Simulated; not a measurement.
# HfSn, PBE: a self-consistent calculation at fixed positions

Program: an electronic-structure code (development build), plane waves with its own PAW datasets. The system is an isolated atom, molecule or cluster in a periodic box.

## Input

Lengths are in Å, energies in eV and positions fractional. Keys for the starting density, mixing and convergence are left out.

```yaml
crystal:
  lattice:
    - [10.049005, 0.0, 0.0]
    - [0.0, 10.49064, 0.0]
    - [0.0, 0.0, 11.03308]
  atoms:
    - { symbol: Hf, position: [0.892353, 0.452475, 0.41535] }
    - { symbol: Sn, position: [0.633451, 0.225677, 0.209584] }
kpoints:
  mp_grid: { grid: [1, 1, 1], shift: [0.0, 0.0, 0.0] }
magnetization:
  spin_polarized: false
scf:
  occupations: { method: fermi_dirac }
  lower_state_search: "off"
hamiltonian:
  pseudopotentials: { kind: paw }
  xc: pbe
basis:
  ecutwfc: 420
```

## Result

- Free energy: -21736.2437 eV per cell, -10868.1219 eV per atom (its zero depends on the PAW datasets)
- Energy extrapolated to zero smearing: -21735.9600 eV per cell
- Valence electrons: 40
- k-points at the start of the run: 1
- Spin: not polarised

Electrons near each atom are the smooth valence density's integral over a sphere (radii in Å: Hf 1.40, Sn 1.40). The spheres may overlap, only waves up to 11 Å⁻¹ are summed, and the values aren't ionic charges.

| Atom | Electrons |
|---|---|
| Hf 1 | 23.58 |
| Sn 2 | 11.95 |

Long-wave Fourier components of the smooth valence density, as its integral over the cell times exp(-iG·r), in electrons:

| h k l | d, Å | Re | Im |
|---|---|---|---|
| 0 0 1 | 11.033 | -18.1 | -25.6 |
| 0 1 0 | 10.491 | -21.7 | -20.5 |
| 1 0 0 | 10.049 | 10.4 | 25.3 |
| 0 1 1 | 7.603 | 4.47 | 12.7 |
| 0 1 -1 | 7.603 | 35.8 | -6.79 |
| 1 0 1 | 7.429 | -1.41 | -11.9 |
| 1 0 -1 | 7.429 | -34.7 | -9.22 |
| 1 1 0 | 7.257 | -5.31 | -10.1 |
| 1 -1 0 | 7.257 | -32.5 | -15.6 |
| 1 1 1 | 6.063 | 12.1 | 17.8 |
| 1 1 -1 | 6.063 | 13.7 | 19.5 |
| 1 -1 1 | 6.063 | 5.22 | 26.1 |
| 1 -1 -1 | 6.063 | 26.4 | -14.8 |
| 0 0 2 | 5.516 | 0.73 | 14.0 |

This state isn't known to be the ground state.
